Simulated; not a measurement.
# Hg2La2CsSe6, LDA: a self-consistent calculation at fixed positions

Program: an electronic-structure code (development build), plane waves with its own PAW datasets. The cell is a crystal's, with a point defect. It was generated, and needn't be a real material.

## Input

Lengths are in Å, energies in eV and positions fractional. Keys for the starting density, mixing and convergence are left out.

```yaml
crystal:
  lattice:
    - [4.490977, -0.129743, 0.016608]
    - [2.477363, -7.84583, 0.017747]
    - [-0.043048, 0.013696, -11.559968]
  atoms:
    - { symbol: Hg, position: [0.476068, 0.098521, 0.761593] }
    - { symbol: Hg, position: [0.544279, 0.941528, 0.21289] }
    - { symbol: La, position: [0.019696, 0.975592, 0.003486] }
    - { symbol: La, position: [0.931133, 0.022875, 0.505188] }
    - { symbol: Cs, position: [0.297702, 0.468029, 0.267321] }
    - { symbol: Se, position: [0.3766, 0.258804, 0.928311] }
    - { symbol: Se, position: [0.529425, 0.778808, 0.453718] }
    - { symbol: Se, position: [0.626333, 0.743849, 0.025026] }
    - { symbol: Se, position: [0.373069, 0.224003, 0.561266] }
    - { symbol: Se, position: [0.094676, 0.84365, 0.766151] }
    - { symbol: Se, position: [0.973156, 0.07523, 0.222374] }
kpoints:
  mp_grid: { grid: [4, 3, 2], shift: [0.0, 0.0, 0.5] }
magnetization:
  spin_polarized: false
scf:
  occupations: { method: fermi_dirac }
  lower_state_search: "off"
hamiltonian:
  pseudopotentials: { kind: paw }
  xc: lda
basis:
  ecutwfc: 420
```

## Result

- Free energy: -77010.1495 eV per cell, -7000.9227 eV per atom (its zero depends on the PAW datasets)
- Energy extrapolated to zero smearing: -77010.0427 eV per cell
- Valence electrons: 167
- k-points at the start of the run: 12
- Spin: not polarised

Electrons near each atom are the smooth valence density's integral over a sphere (radii in Å: Hg 1.40, La 1.40, Cs 1.40, Se 1.40). The spheres may overlap, only waves up to 11 Å⁻¹ are summed, and the values aren't ionic charges.

| Atom | Electrons |
|---|---|
| Hg 1 | 18.74 |
| Hg 2 | 18.73 |
| La 3 | 8.31 |
| La 4 | 8.26 |
| Cs 5 | 6.66 |
| Se 6 | 15.09 |
| Se 7 | 14.92 |
| Se 8 | 15.00 |
| Se 9 | 15.18 |
| Se 10 | 14.84 |
| Se 11 | 15.30 |

Long-wave Fourier components of the smooth valence density, as its integral over the cell times exp(-iG·r), in electrons:

| h k l | d, Å | Re | Im |
|---|---|---|---|
| 0 0 1 | 11.560 | 9.28 | -1.53 |
| 0 1 0 | 7.771 | 68.4 | 0.32 |
| 0 1 -1 | 6.455 | -12.1 | 4.22 |
| 0 1 1 | 6.443 | 17.5 | 4.26 |
| 0 0 2 | 5.780 | -5.53 | -2.08 |
| 0 1 -2 | 4.642 | -21.6 | 15.9 |
| 0 1 2 | 4.633 | -25.7 | -3.90 |
| 1 1 0 | 4.378 | -25.1 | 9.35 |
| 1 0 0 | 4.243 | -36.6 | -12.8 |
| 1 1 -1 | 4.105 | 21.0 | 6.48 |
| 1 1 1 | 4.084 | -27.0 | -2.32 |
| 1 0 -1 | 3.992 | -17.5 | 8.39 |
| 1 0 1 | 3.975 | 23.0 | 1.44 |
| 0 2 0 | 3.885 | -15.0 | 0.02 |

This state isn't known to be the ground state.
